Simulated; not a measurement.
# CSi, PBE: a self-consistent calculation at fixed positions

Program: an electronic-structure code (development build), plane waves with its own PAW datasets. The cell is a known structure type with other elements put in, then strained and with its atoms displaced. It was generated, and needn't be a real material.

## Input

Lengths are in Å, energies in eV and positions fractional. Keys for the starting density, mixing and convergence are left out.

```yaml
crystal:
  lattice:
    - [0.041702, 2.137132, 2.123725]
    - [2.235055, -0.027776, 2.193204]
    - [2.23555, 2.207105, -0.028271]
  atoms:
    - { symbol: C, position: [0.948439, 0.987964, 0.126487] }
    - { symbol: Si, position: [0.539199, 0.497764, 0.5217] }
kpoints:
  mp_grid: { grid: [7, 7, 7], shift: [0.5, 0.5, 0.0] }
magnetization:
  spin_polarized: false
scf:
  occupations: { method: fermi_dirac }
  lower_state_search: "off"
hamiltonian:
  pseudopotentials: { kind: paw }
  xc: pbe
basis:
  ecutwfc: 420
```

## Result

- Free energy: -885.1710 eV per cell, -442.5855 eV per atom (its zero depends on the PAW datasets)
- Energy extrapolated to zero smearing: -885.1621 eV per cell
- Valence electrons: 8
- k-points at the start of the run: 172
- Spin: not polarised

Electrons near each atom are the smooth valence density's integral over a sphere (radii in Å: C 1.06, Si 1.40). The spheres may overlap, only waves up to 11 Å⁻¹ are summed, and the values aren't ionic charges.

| Atom | Electrons |
|---|---|
| C 1 | 3.85 |
| Si 2 | 3.68 |

Long-wave Fourier components of the smooth valence density, as its integral over the cell times exp(-iG·r), in electrons:

| h k l | d, Å | Re | Im |
|---|---|---|---|
| 0 0 1 | 2.567 | 0.81 | -1.41 |
| 0 1 0 | 2.567 | 1.44 | 0.15 |
| 1 1 1 | 2.522 | 1.32 | -0.57 |
| 1 0 0 | 2.459 | 1.32 | 0.76 |
| 0 1 1 | 2.214 | 1.34 | -1.01 |
| 1 0 1 | 2.184 | 1.48 | -0.73 |
| 1 1 0 | 2.171 | 1.47 | 0.51 |
| 0 1 -1 | 1.575 | 0.14 | 0.34 |
| 1 1 2 | 1.570 | 0.04 | -0.37 |
| 1 2 1 | 1.565 | 0.25 | -0.07 |
| 1 -1 0 | 1.540 | 0.28 | 0.15 |
| 1 0 -1 | 1.535 | 0.02 | 0.40 |
| 2 1 1 | 1.506 | 0.25 | 0.07 |
| 1 2 2 | 1.340 | 0.26 | -0.21 |

This state isn't known to be the ground state.
